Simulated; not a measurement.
# Ni8Y8In16, a composed functional: a self-consistent calculation at fixed positions

Program: an electronic-structure code (development build), plane waves with its own PAW datasets. The cell is disordered. It was generated, and needn't be a real material.

## Input

Lengths are in Å, energies in eV and positions fractional. Keys for the starting density, mixing and convergence are left out.

```yaml
crystal:
  lattice:
    - [8.083157, -1.531046, -0.671006]
    - [-1.456972, 9.036172, 0.557642]
    - [-0.367685, -0.675732, 9.502679]
  atoms:
    - { symbol: Ni, position: [0.382109, 0.601887, 0.10361] }
    - { symbol: Ni, position: [0.161145, 0.343538, 0.043202] }
    - { symbol: Ni, position: [0.918854, 0.914224, 0.750511] }
    - { symbol: Ni, position: [0.235742, 0.938028, 0.463608] }
    - { symbol: Ni, position: [0.430771, 0.214766, 0.529934] }
    - { symbol: Ni, position: [0.623912, 0.809987, 0.243538] }
    - { symbol: Ni, position: [0.320079, 0.399668, 0.669711] }
    - { symbol: Ni, position: [0.684114, 0.756113, 0.522] }
    - { symbol: "Y", position: [0.880719, 0.215903, 0.215764] }
    - { symbol: "Y", position: [0.733933, 0.766637, 0.97773] }
    - { symbol: "Y", position: [0.128034, 0.788393, 0.935748] }
    - { symbol: "Y", position: [0.214683, 0.108013, 0.215636] }
    - { symbol: "Y", position: [0.426252, 0.485583, 0.383039] }
    - { symbol: "Y", position: [0.693065, 0.099112, 0.902051] }
    - { symbol: "Y", position: [0.01064, 0.425938, 0.786633] }
    - { symbol: "Y", position: [0.748542, 0.080251, 0.572517] }
    - { symbol: In, position: [0.745603, 0.447755, 0.962697] }
    - { symbol: In, position: [0.56592, 0.329051, 0.177958] }
    - { symbol: In, position: [0.927663, 0.933853, 0.379526] }
    - { symbol: In, position: [0.121045, 0.116542, 0.6019] }
    - { symbol: In, position: [0.355761, 0.001408, 0.724319] }
    - { symbol: In, position: [0.409409, 0.278477, 0.894576] }
    - { symbol: In, position: [0.265619, 0.64997, 0.563241] }
    - { symbol: In, position: [0.724617, 0.366954, 0.442619] }
    - { symbol: In, position: [0.987651, 0.735422, 0.57533] }
    - { symbol: In, position: [0.046607, 0.54379, 0.145998] }
    - { symbol: In, position: [0.534606, 0.043461, 0.298474] }
    - { symbol: In, position: [0.372641, 0.647354, 0.837408] }
    - { symbol: In, position: [0.650223, 0.461924, 0.686481] }
    - { symbol: In, position: [0.312676, 0.752191, 0.30317] }
    - { symbol: In, position: [0.812235, 0.637611, 0.25618] }
    - { symbol: In, position: [0.050872, 0.360211, 0.492291] }
kpoints:
  mp_grid: { grid: [3, 2, 2], shift: [0.5, 0.5, 0.5] }
magnetization:
  spin_polarized: false
scf:
  occupations: { method: fermi_dirac, width: 0.0792 }
  lower_state_search: "off"
hamiltonian:
  pseudopotentials: { kind: paw }
  xc: { exchange: { slater: 0.34, rpw86: 0.66 }, correlation: lyp }
basis:
  ecutwfc: 420
```

## Result

- Free energy: -166127.3589 eV per cell, -5191.4800 eV per atom (its zero depends on the PAW datasets)
- Energy extrapolated to zero smearing: -166127.1170 eV per cell
- Valence electrons: 440
- k-points at the start of the run: 6
- Spin: not polarised

Electrons near each atom are the smooth valence density's integral over a sphere (radii in Å: Ni 1.38, Y 1.40, In 1.40). The spheres may overlap, only waves up to 11 Å⁻¹ are summed, and the values aren't ionic charges.

| Atom | Electrons |
|---|---|
| Ni 1 | 17.63 |
| Ni 2 | 17.53 |
| Ni 3 | 17.55 |
| Ni 4 | 17.87 |
| Ni 5 | 17.74 |
| Ni 6 | 17.73 |
| Ni 7 | 17.86 |
| Ni 8 | 17.49 |
| Y 9 | 9.08 |
| Y 10 | 8.98 |
| Y 11 | 8.93 |
| Y 12 | 8.97 |
| Y 13 | 9.03 |
| Y 14 | 8.95 |
| Y 15 | 9.01 |
| Y 16 | 9.05 |
| In 17 | 11.91 |
| In 18 | 11.85 |
| In 19 | 11.91 |
| In 20 | 11.91 |
| In 21 | 11.73 |
| In 22 | 11.65 |
| In 23 | 11.81 |
| In 24 | 11.88 |
| In 25 | 11.76 |
| In 26 | 11.83 |
| In 27 | 11.80 |
| In 28 | 11.74 |
| In 29 | 11.69 |
| In 30 | 11.86 |
| In 31 | 11.73 |
| In 32 | 11.90 |

Long-wave Fourier components of the smooth valence density, as its integral over the cell times exp(-iG·r), in electrons:

| h k l | d, Å | Re | Im |
|---|---|---|---|
| 0 0 1 | 9.472 | -49.4 | -6.94 |
| 0 1 0 | 8.605 | -22.3 | 7.32 |
| 1 0 0 | 7.702 | -21.4 | -21.1 |
| 1 -1 0 | 7.083 | 33.0 | 0.06 |
| 0 1 -1 | 6.507 | -59.7 | -7.06 |
| 1 0 -1 | 6.339 | -17.2 | -11.3 |
| 0 1 1 | 6.239 | -24.0 | -2.84 |
| 1 -1 -1 | 5.872 | -31.1 | 7.35 |
| 1 0 1 | 5.669 | 18.4 | 19.8 |
| 1 -1 1 | 5.492 | 4.32 | 51.9 |
| 1 1 0 | 4.951 | -4.01 | 21.3 |
| 0 0 2 | 4.736 | 10.9 | -27.0 |
| 1 1 -1 | 4.574 | 27.1 | -6.83 |
| 1 -2 0 | 4.471 | 33.7 | -34.3 |

This state isn't known to be the ground state.
